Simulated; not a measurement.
# Br4Rb2I2Pd, a composed functional: a self-consistent calculation at fixed positions

Program: an electronic-structure code (development build), plane waves with its own PAW datasets. The cell is disordered. It was generated, and needn't be a real material.

## Input

Lengths are in Å, energies in eV and positions fractional. Keys for the starting density, mixing and convergence are left out.

```yaml
crystal:
  lattice:
    - [6.662888, 1.693179, 0.118835]
    - [-0.126533, 7.220069, 0.674234]
    - [-1.375117, 1.135447, 7.157781]
  atoms:
    - { symbol: Br, position: [0.307067, 0.153031, 0.376735] }
    - { symbol: Br, position: [0.652629, 0.801053, 0.583469] }
    - { symbol: Br, position: [0.359125, 0.720057, 0.829505] }
    - { symbol: Br, position: [0.073208, 0.569834, 0.613068] }
    - { symbol: Rb, position: [0.86321, 0.56391, 0.12997] }
    - { symbol: Rb, position: [0.938048, 0.12417, 0.829177] }
    - { symbol: I, position: [0.483593, 0.053653, 0.039609] }
    - { symbol: I, position: [0.361645, 0.65765, 0.286812] }
    - { symbol: Pd, position: [0.908629, 0.029034, 0.351746] }
kpoints:
  mp_grid: { grid: [3, 3, 3], shift: [0.5, 0.5, 0.5] }
magnetization:
  spin_polarized: false
scf:
  occupations: { method: fermi_dirac }
  lower_state_search: "off"
hamiltonian:
  pseudopotentials: { kind: paw }
  xc:
    exchange: { pbe: { weight: 1.0, kappa: 0.999, mu: 0.2635 } }
    correlation: lda
basis:
  ecutwfc: 420
```

## Result

- Free energy: -40373.8051 eV per cell, -4485.9783 eV per atom (its zero depends on the PAW datasets)
- Energy extrapolated to zero smearing: -40373.6280 eV per cell
- Valence electrons: 98
- k-points at the start of the run: 14
- Spin: not polarised

Electrons near each atom are the smooth valence density's integral over a sphere (radii in Å: Br 1.40, Rb 1.40, I 1.40, Pd 1.40). The spheres may overlap, only waves up to 11 Å⁻¹ are summed, and the values aren't ionic charges.

| Atom | Electrons |
|---|---|
| Br 1 | 5.98 |
| Br 2 | 5.95 |
| Br 3 | 5.98 |
| Br 4 | 5.97 |
| Rb 5 | 7.45 |
| Rb 6 | 7.44 |
| I 7 | 15.05 |
| I 8 | 15.03 |
| Pd 9 | 16.92 |

Long-wave Fourier components of the smooth valence density, as its integral over the cell times exp(-iG·r), in electrons:

| h k l | d, Å | Re | Im |
|---|---|---|---|
| 0 0 1 | 7.013 | -1.08 | -22.8 |
| 0 1 0 | 6.765 | 19.3 | 11.4 |
| 1 0 0 | 6.565 | -3.43 | -3.87 |
| 0 1 1 | 5.759 | 5.72 | -11.3 |
| 1 1 0 | 5.519 | 5.82 | 0.84 |
| 1 0 -1 | 5.336 | -11.6 | -3.71 |
| 1 1 1 | 4.493 | -9.85 | -13.8 |
| 1 0 1 | 4.388 | -16.7 | 3.57 |
| 0 1 -1 | 4.295 | 0.29 | -1.31 |
| 1 1 -1 | 4.196 | -16.1 | 4.44 |
| 1 -1 -1 | 4.183 | -21.1 | -9.35 |
| 1 -1 0 | 4.178 | -6.26 | 19.8 |
| 0 1 2 | 3.555 | 16.0 | 6.19 |
| 0 0 2 | 3.507 | -6.60 | 11.3 |

This state isn't known to be the ground state.
